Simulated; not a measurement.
# Pr4Pb2Zn10, PBE: a self-consistent calculation at fixed positions

Program: an electronic-structure code (development build), plane waves with its own PAW datasets. The cell is strained, with displaced atoms. It was generated, and needn't be a real material.

## Input

Lengths are in Å, energies in eV and positions fractional. Keys for the starting density, mixing and convergence are left out.

```yaml
crystal:
  lattice:
    - [4.484126, 0.240038, 0.048186]
    - [1.794856, -7.953157, -0.223127]
    - [-0.098496, -0.271241, -9.25503]
  atoms:
    - { symbol: Pr, position: [0.803461, 0.401827, 0.760244] }
    - { symbol: Pr, position: [0.194388, 0.592375, 0.240239] }
    - { symbol: Pr, position: [0.971565, 0.986395, 0.00495] }
    - { symbol: Pr, position: [0.98116, 0.9913, 0.499359] }
    - { symbol: Pb, position: [0.44568, 0.0999, 0.754139] }
    - { symbol: Pb, position: [0.563554, 0.887074, 0.249426] }
    - { symbol: Zn, position: [0.222858, 0.640238, 0.887619] }
    - { symbol: Zn, position: [0.804878, 0.373076, 0.400377] }
    - { symbol: Zn, position: [0.819117, 0.373838, 0.105847] }
    - { symbol: Zn, position: [0.1967, 0.625653, 0.600102] }
    - { symbol: Zn, position: [0.33749, 0.320628, 0.979643] }
    - { symbol: Zn, position: [0.663468, 0.682692, 0.481225] }
    - { symbol: Zn, position: [0.706997, 0.691954, 0.021764] }
    - { symbol: Zn, position: [0.316418, 0.311527, 0.498468] }
    - { symbol: Zn, position: [0.630392, 0.788828, 0.73131] }
    - { symbol: Zn, position: [0.391632, 0.212689, 0.250999] }
kpoints:
  mp_grid: { grid: [4, 3, 2], shift: [0.5, 0.0, 0.5] }
magnetization:
  spin_polarized: false
scf:
  occupations: { method: fermi_dirac }
  lower_state_search: "off"
hamiltonian:
  pseudopotentials: { kind: paw }
  xc: pbe
basis:
  ecutwfc: 420
```

## Result

- Free energy: -84743.6305 eV per cell, -5296.4769 eV per atom (its zero depends on the PAW datasets)
- Energy extrapolated to zero smearing: -84742.6963 eV per cell
- Valence electrons: 200
- k-points at the start of the run: 12
- Spin: not polarised

Electrons near each atom are the smooth valence density's integral over a sphere (radii in Å: Pr 1.40, Pb 1.40, Zn 1.40). The spheres may overlap, only waves up to 11 Å⁻¹ are summed, and the values aren't ionic charges.

| Atom | Electrons |
|---|---|
| Pr 1 | 10.43 |
| Pr 2 | 10.47 |
| Pr 3 | 10.42 |
| Pr 4 | 10.42 |
| Pb 5 | 12.27 |
| Pb 6 | 12.36 |
| Zn 7 | 11.33 |
| Zn 8 | 11.38 |
| Zn 9 | 11.35 |
| Zn 10 | 11.34 |
| Zn 11 | 11.38 |
| Zn 12 | 11.48 |
| Zn 13 | 11.44 |
| Zn 14 | 11.41 |
| Zn 15 | 11.32 |
| Zn 16 | 11.30 |

Long-wave Fourier components of the smooth valence density, as its integral over the cell times exp(-iG·r), in electrons:

| h k l | d, Å | Re | Im |
|---|---|---|---|
| 0 0 1 | 9.241 | -0.49 | -1.67 |
| 0 1 0 | 8.028 | -19.8 | 2.83 |
| 0 1 1 | 6.243 | -10.3 | 1.09 |
| 0 1 -1 | 5.893 | 10.4 | -1.35 |
| 0 0 2 | 4.621 | 9.02 | 0.36 |
| 1 0 0 | 4.425 | -15.8 | 3.85 |
| 1 1 0 | 4.186 | -22.6 | 4.31 |
| 0 1 2 | 4.109 | -7.16 | -0.81 |
| 1 0 -1 | 4.043 | -3.40 | 1.80 |
| 0 2 0 | 4.014 | -20.6 | 3.71 |
| 1 0 1 | 3.942 | 6.27 | 0.17 |
| 0 1 -2 | 3.908 | -18.7 | 1.46 |
| 1 1 -1 | 3.813 | 4.19 | 0.56 |
| 1 1 1 | 3.812 | -2.82 | 5.39 |

This state isn't known to be the ground state.
